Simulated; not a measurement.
# Li2GeTeO6, r2SCAN: a self-consistent calculation at fixed positions

Program: an electronic-structure code (development build), plane waves with its own PAW datasets. The cell is strained, with displaced atoms. It was generated, and needn't be a real material.

## Input

Lengths are in Å, energies in eV and positions fractional. Keys for the starting density, mixing and convergence are left out.

```yaml
crystal:
  lattice:
    - [2.466864, 4.32922, -0.072379]
    - [-2.625473, 4.420793, -0.129696]
    - [0.10769, -3.028256, 4.82423]
  atoms:
    - { symbol: Li, position: [0.318385, 0.315336, 0.862315] }
    - { symbol: Li, position: [0.013042, 0.035591, 0.090905] }
    - { symbol: Ge, position: [0.531513, 0.483713, 0.575437] }
    - { symbol: Te, position: [0.820593, 0.794655, 0.462754] }
    - { symbol: O, position: [0.899513, 0.625586, 0.727439] }
    - { symbol: O, position: [0.247377, 0.889606, 0.721266] }
    - { symbol: O, position: [0.634707, 0.264415, 0.725154] }
    - { symbol: O, position: [0.095194, 0.40876, 0.271926] }
    - { symbol: O, position: [0.726554, 0.123411, 0.320804] }
    - { symbol: O, position: [0.447826, 0.722657, 0.226279] }
kpoints:
  mp_grid: { grid: [4, 4, 4], shift: [0.0, 0.0, 0.5] }
magnetization:
  spin_polarized: false
scf:
  occupations: { method: fermi_dirac }
  lower_state_search: "off"
hamiltonian:
  pseudopotentials: { kind: paw }
  xc: r2scan
basis:
  ecutwfc: 500
```

## Result

- Free energy: -15117.8464 eV per cell, -1511.7846 eV per atom (its zero depends on the PAW datasets)
- Energy extrapolated to zero smearing: -15117.8464 eV per cell
- Valence electrons: 72
- k-points at the start of the run: 32
- Spin: not polarised

Electrons near each atom are the smooth valence density's integral over a sphere (radii in Å: Li 1.40, Ge 1.40, Te 1.40, O 0.95). The spheres may overlap, only waves up to 11 Å⁻¹ are summed, and the values aren't ionic charges.

| Atom | Electrons |
|---|---|
| Li 1 | 3.21 |
| Li 2 | 3.41 |
| Ge 3 | 15.34 |
| Te 4 | 15.24 |
| O 5 | 5.82 |
| O 6 | 5.71 |
| O 7 | 6.13 |
| O 8 | 5.78 |
| O 9 | 5.81 |
| O 10 | 5.79 |

Long-wave Fourier components of the smooth valence density, as its integral over the cell times exp(-iG·r), in electrons:

| h k l | d, Å | Re | Im |
|---|---|---|---|
| 0 0 1 | 4.752 | -23.4 | 3.23 |
| 1 1 -1 | 4.232 | -1.42 | -15.5 |
| 0 1 0 | 4.212 | -8.18 | 7.80 |
| 1 0 0 | 4.139 | -5.19 | 12.5 |
| 0 1 -1 | 3.859 | 5.03 | -2.79 |
| 1 0 -1 | 3.709 | 3.81 | -9.11 |
| 1 1 0 | 3.651 | 5.82 | 6.54 |
| 1 1 -2 | 2.826 | 8.30 | 19.2 |
| 1 0 1 | 2.746 | 5.13 | -16.6 |
| 0 1 1 | 2.730 | 6.75 | -11.2 |
| 1 2 -1 | 2.567 | 2.69 | 8.59 |
| 1 -1 0 | 2.545 | 8.10 | -3.58 |
| 2 1 -1 | 2.490 | 12.2 | 3.21 |
| 0 1 -2 | 2.451 | -1.39 | -1.95 |

This state isn't known to be the ground state.
